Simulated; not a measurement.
# Li4Be2Si2O8, PBE: a self-consistent calculation at fixed positions

Program: an electronic-structure code (development build), plane waves with its own PAW datasets. The cell matches entry 9013066 of the Crystallography Open Database, at 1.030 times its volume per atom.

## Input

Lengths are in Å, energies in eV and positions fractional. Keys for the starting density, mixing and convergence are left out.

```yaml
crystal:
  lattice:
    - [4.726206, 0.0, 0.0]
    - [0.0, 4.998872, 0.0]
    - [-0.035659, 0.0, 6.190421]
  atoms:
    - { symbol: Li, position: [0.0, 0.162, 0.56] }
    - { symbol: Li, position: [0.5, 0.838, 0.06] }
    - { symbol: Li, position: [0.5, 0.325, 0.735] }
    - { symbol: Li, position: [0.0, 0.675, 0.235] }
    - { symbol: Be, position: [0.52, 0.33, 0.245] }
    - { symbol: Be, position: [0.02, 0.67, 0.745] }
    - { symbol: Si, position: [0.0, 0.17, 0.0] }
    - { symbol: Si, position: [0.5, 0.83, 0.5] }
    - { symbol: O, position: [0.355, 0.16, 0.05] }
    - { symbol: O, position: [0.855, 0.84, 0.55] }
    - { symbol: O, position: [0.42, 0.15, 0.455] }
    - { symbol: O, position: [0.92, 0.85, 0.955] }
    - { symbol: O, position: [0.42, 0.65, 0.235] }
    - { symbol: O, position: [0.92, 0.35, 0.735] }
    - { symbol: O, position: [0.845, 0.345, 0.205] }
    - { symbol: O, position: [0.345, 0.655, 0.705] }
kpoints:
  mp_grid: { grid: [4, 4, 3], shift: [0.5, 0.0, 0.5] }
magnetization:
  spin_polarized: false
scf:
  occupations: { method: fermi_dirac }
  lower_state_search: "off"
hamiltonian:
  pseudopotentials: { kind: paw }
  xc: pbe
basis:
  ecutwfc: 420
```

## Result

- Free energy: -6833.0730 eV per cell, -427.0671 eV per atom (its zero depends on the PAW datasets)
- Energy extrapolated to zero smearing: -6833.0730 eV per cell
- Valence electrons: 72
- k-points at the start of the run: 18
- Spin: not polarised

Electrons near each atom are the smooth valence density's integral over a sphere (radii in Å: Li 1.40, Be 1.31, Si 1.40, O 0.95). The spheres may overlap, only waves up to 11 Å⁻¹ are summed, and the values aren't ionic charges.

| Atom | Electrons |
|---|---|
| Li 1 | 5.49 |
| Li 2 | 5.49 |
| Li 3 | 3.72 |
| Li 4 | 3.72 |
| Be 5 | 4.51 |
| Be 6 | 4.51 |
| Si 7 | 5.67 |
| Si 8 | 5.67 |
| O 9 | 5.86 |
| O 10 | 5.86 |
| O 11 | 5.86 |
| O 12 | 5.86 |
| O 13 | 5.83 |
| O 14 | 5.83 |
| O 15 | 5.86 |
| O 16 | 5.86 |

Long-wave Fourier components of the smooth valence density, as its integral over the cell times exp(-iG·r), in electrons:

| h k l | d, Å | Re | Im |
|---|---|---|---|
| 0 1 0 | 4.999 | 1.10 | 0.00 |
| 0 1 1 | 3.889 | -1.23 | -0.93 |
| 0 1 -1 | 3.889 | 1.23 | -0.93 |
| 1 0 -1 | 3.767 | 3.33 | -7.90 |
| 1 0 1 | 3.746 | 2.24 | 5.72 |
| 1 1 0 | 3.434 | 0.31 | -0.42 |
| 1 -1 0 | 3.434 | -0.31 | 0.42 |
| 0 0 2 | 3.095 | -1.70 | -10.8 |
| 1 1 -1 | 3.008 | 3.72 | -4.56 |
| 1 -1 -1 | 3.008 | 3.72 | -4.56 |
| 1 1 1 | 2.998 | -3.34 | 0.06 |
| 1 -1 1 | 2.998 | -3.34 | 0.06 |
| 0 1 2 | 2.632 | 20.4 | 2.54 |
| 0 1 -2 | 2.632 | 20.4 | -2.54 |

This state isn't known to be the ground state.
